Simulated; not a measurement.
# Sn3NiSr, PBE: a self-consistent calculation at fixed positions

Program: an electronic-structure code (development build), plane waves with its own PAW datasets. The cell is strained, with displaced atoms. It was generated, and needn't be a real material.

## Input

Lengths are in Å, energies in eV and positions fractional. Keys for the starting density, mixing and convergence are left out.

```yaml
crystal:
  lattice:
    - [-0.054884, 4.885859, -0.030348]
    - [4.788406, -0.054884, -0.018825]
    - [2.388366, 2.450318, -5.514751]
  atoms:
    - { symbol: Sn, position: [0.762404, 0.231204, 0.474776] }
    - { symbol: Sn, position: [0.26248, 0.82263, 0.430691] }
    - { symbol: Sn, position: [0.42123, 0.398094, 0.137444] }
    - { symbol: Ni, position: [0.648581, 0.733774, 0.673419] }
    - { symbol: Sr, position: [0.006743, 0.052, 0.994206] }
kpoints:
  mp_grid: { grid: [4, 4, 4], shift: [0.5, 0.0, 0.5] }
magnetization:
  spin_polarized: false
scf:
  occupations: { method: fermi_dirac }
  lower_state_search: "off"
hamiltonian:
  pseudopotentials: { kind: paw }
  xc: pbe
basis:
  ecutwfc: 420
```

## Result

- Free energy: -27457.0662 eV per cell, -5491.4132 eV per atom (its zero depends on the PAW datasets)
- Energy extrapolated to zero smearing: -27457.0324 eV per cell
- Valence electrons: 70
- k-points at the start of the run: 32
- Spin: not polarised

Electrons near each atom are the smooth valence density's integral over a sphere (radii in Å: Sn 1.40, Ni 1.38, Sr 1.40). The spheres may overlap, only waves up to 11 Å⁻¹ are summed, and the values aren't ionic charges.

| Atom | Electrons |
|---|---|
| Sn 1 | 12.44 |
| Sn 2 | 12.33 |
| Sn 3 | 12.44 |
| Ni 4 | 17.73 |
| Sr 5 | 8.03 |

Long-wave Fourier components of the smooth valence density, as the integral over the cell of the density times exp(-iG·r), in electrons:

| h k l | d, Å | Re | Im |
|---|---|---|---|
| 0 0 1 | 5.490 | -14.5 | -0.68 |
| 1 0 1 | 4.484 | -13.1 | -11.1 |
| 1 0 0 | 4.442 | -12.2 | 7.35 |
| 0 1 1 | 4.401 | -20.3 | -8.61 |
| 0 1 0 | 4.375 | 1.98 | 6.26 |
| 1 -1 0 | 3.459 | 9.17 | 6.01 |
| 1 1 1 | 3.381 | 9.29 | -5.15 |
| 1 0 2 | 2.947 | 19.1 | 10.3 |
| 1 -1 1 | 2.930 | 10.4 | 7.16 |
| 1 -1 -1 | 2.922 | 26.4 | -10.3 |
| 0 1 2 | 2.919 | 12.4 | -0.53 |
| 1 0 -1 | 2.911 | 18.1 | -6.84 |
| 1 1 2 | 2.897 | 23.9 | 13.0 |
| 0 1 -1 | 2.896 | 10.2 | -11.6 |

This state isn't known to be the ground state. Spin polarisation was switched off, and a magnetic state may lie much lower.
